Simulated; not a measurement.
# S2CuSc, a composed functional: a self-consistent calculation at fixed positions

Program: an electronic-structure code (development build), plane waves with its own PAW datasets. The cell is strained, with displaced atoms. It was generated, and needn't be a real material.

## Input

Lengths are in Å, energies in eV and positions fractional. Keys for the starting density, mixing and convergence are left out.

```yaml
crystal:
  lattice:
    - [1.903998, 3.297523, -0.001978]
    - [-1.904904, 3.298046, -0.000382]
    - [-0.002607, -0.002226, 6.218962]
  atoms:
    - { symbol: S, position: [0.330971, 0.331009, 0.771424] }
    - { symbol: S, position: [0.665928, 0.671818, 0.256128] }
    - { symbol: Cu, position: [0.321539, 0.335897, 0.406718] }
    - { symbol: Sc, position: [0.992551, 0.009815, 0.998039] }
kpoints:
  mp_grid: { grid: [6, 6, 3], shift: [0.0, 0.0, 0.0] }
magnetization:
  spin_polarized: false
scf:
  occupations: { method: tetrahedron }
  lower_state_search: "off"
hamiltonian:
  pseudopotentials: { kind: paw }
  xc:
    exchange: { pbe: { weight: 1.0, kappa: 1.176, mu: 0.2015 } }
    correlation: { pbe: { weight: 1.0, beta: 0.0686 } }
basis:
  ecutwfc: 420
```

## Result

- Free energy: -10558.3800 eV per cell, -2639.5950 eV per atom (its zero depends on the PAW datasets)
- Valence electrons: 42
- k-points at the start of the run: 56
- Spin: not polarised

Electrons near each atom are the smooth valence density's integral over a sphere (radii in Å: S 1.32, Cu 1.40, Sc 1.40). The spheres may overlap, only waves up to 11 Å⁻¹ are summed, and the values aren't ionic charges.

| Atom | Electrons |
|---|---|
| S 1 | 5.41 |
| S 2 | 5.46 |
| Cu 3 | 18.60 |
| Sc 4 | 9.43 |

Long-wave Fourier components of the smooth valence density, as the integral over the cell of the density times exp(-iG·r), in electrons:

| h k l | d, Å | Re | Im |
|---|---|---|---|
| 0 0 1 | 6.219 | -4.96 | -9.62 |
| 0 1 0 | 3.299 | -4.02 | -13.4 |
| 1 0 0 | 3.298 | -2.91 | -13.3 |
| 1 1 0 | 3.298 | -4.83 | 12.5 |
| 0 0 2 | 3.110 | 6.69 | 14.8 |
| 1 0 -1 | 2.915 | 14.0 | 7.10 |
| 0 1 1 | 2.915 | 9.65 | 13.6 |
| 1 1 -1 | 2.914 | 10.1 | -14.1 |
| 0 1 -1 | 2.914 | 14.5 | 5.36 |
| 1 1 1 | 2.913 | 14.9 | -5.25 |
| 1 0 1 | 2.912 | 8.30 | 14.2 |
| 1 0 -2 | 2.264 | -6.73 | 0.93 |
| 1 1 -2 | 2.263 | 13.4 | 10.4 |
| 0 1 2 | 2.263 | 13.7 | -10.5 |

This state isn't known to be the ground state.
